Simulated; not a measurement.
# Be4B2, r2SCAN: a self-consistent calculation at fixed positions

Program: an electronic-structure code (development build), plane waves with its own PAW datasets. The cell is strained, with displaced atoms. It was generated, and needn't be a real material.

## Input

Lengths are in Å, energies in eV and positions fractional. Keys for the starting density, mixing and convergence are left out.

```yaml
crystal:
  lattice:
    - [-4.692126, 2.387243, 2.342053]
    - [2.37962, -0.003621, 2.412787]
    - [2.348703, 2.365226, 0.027296]
  atoms:
    - { symbol: Be, position: [0.121857, 0.362803, 0.401822] }
    - { symbol: Be, position: [0.600629, 0.869976, 0.826081] }
    - { symbol: Be, position: [0.353196, 0.093586, 0.09479] }
    - { symbol: Be, position: [0.846197, 0.588826, 0.61298] }
    - { symbol: B, position: [0.99947, 0.041985, 0.956424] }
    - { symbol: B, position: [0.508351, 0.525586, 0.468808] }
kpoints:
  mp_grid: { grid: [4, 6, 6], shift: [0.5, 0.0, 0.5] }
magnetization:
  spin_polarized: false
scf:
  occupations: { method: fermi_dirac }
  lower_state_search: "off"
hamiltonian:
  pseudopotentials: { kind: paw }
  xc: r2scan
basis:
  ecutwfc: 500
```

## Result

- Free energy: -685.4114 eV per cell, -114.2352 eV per atom (its zero depends on the PAW datasets)
- Energy extrapolated to zero smearing: -685.3864 eV per cell
- Valence electrons: 14
- k-points at the start of the run: 72
- Spin: not polarised

Electrons near each atom are the smooth valence density's integral over a sphere (radii in Å: Be 1.31, B 1.15). The spheres may overlap, only waves up to 11 Å⁻¹ are summed, and the values aren't ionic charges.

| Atom | Electrons |
|---|---|
| Be 1 | 2.31 |
| Be 2 | 2.33 |
| Be 3 | 2.33 |
| Be 4 | 2.34 |
| B 5 | 2.94 |
| B 6 | 3.02 |

Long-wave Fourier components of the smooth valence density, as the integral over the cell of the density times exp(-iG·r), in electrons:

| h k l | d, Å | Re | Im |
|---|---|---|---|
| 1 0 0 | 5.453 | -0.18 | 0.03 |
| 0 1 0 | 2.890 | -0.04 | -0.19 |
| 1 -1 -1 | 2.858 | 0.05 | -0.07 |
| 0 0 1 | 2.849 | -0.21 | 0.36 |
| 1 -1 0 | 2.760 | 2.34 | 0.50 |
| 0 1 1 | 2.754 | 2.75 | 0.04 |
| 2 0 0 | 2.727 | 2.25 | -0.23 |
| 1 0 -1 | 2.712 | 2.30 | -0.71 |
| 1 1 0 | 2.388 | 0.81 | -0.83 |
| 1 0 1 | 2.372 | 0.82 | 0.15 |
| 2 -1 -1 | 2.355 | 0.81 | -0.17 |
| 1 1 1 | 2.190 | 0.10 | -0.03 |
| 2 -1 0 | 2.182 | 0.00 | 0.12 |
| 2 0 -1 | 2.152 | -0.08 | 0.05 |

This state isn't known to be the ground state.
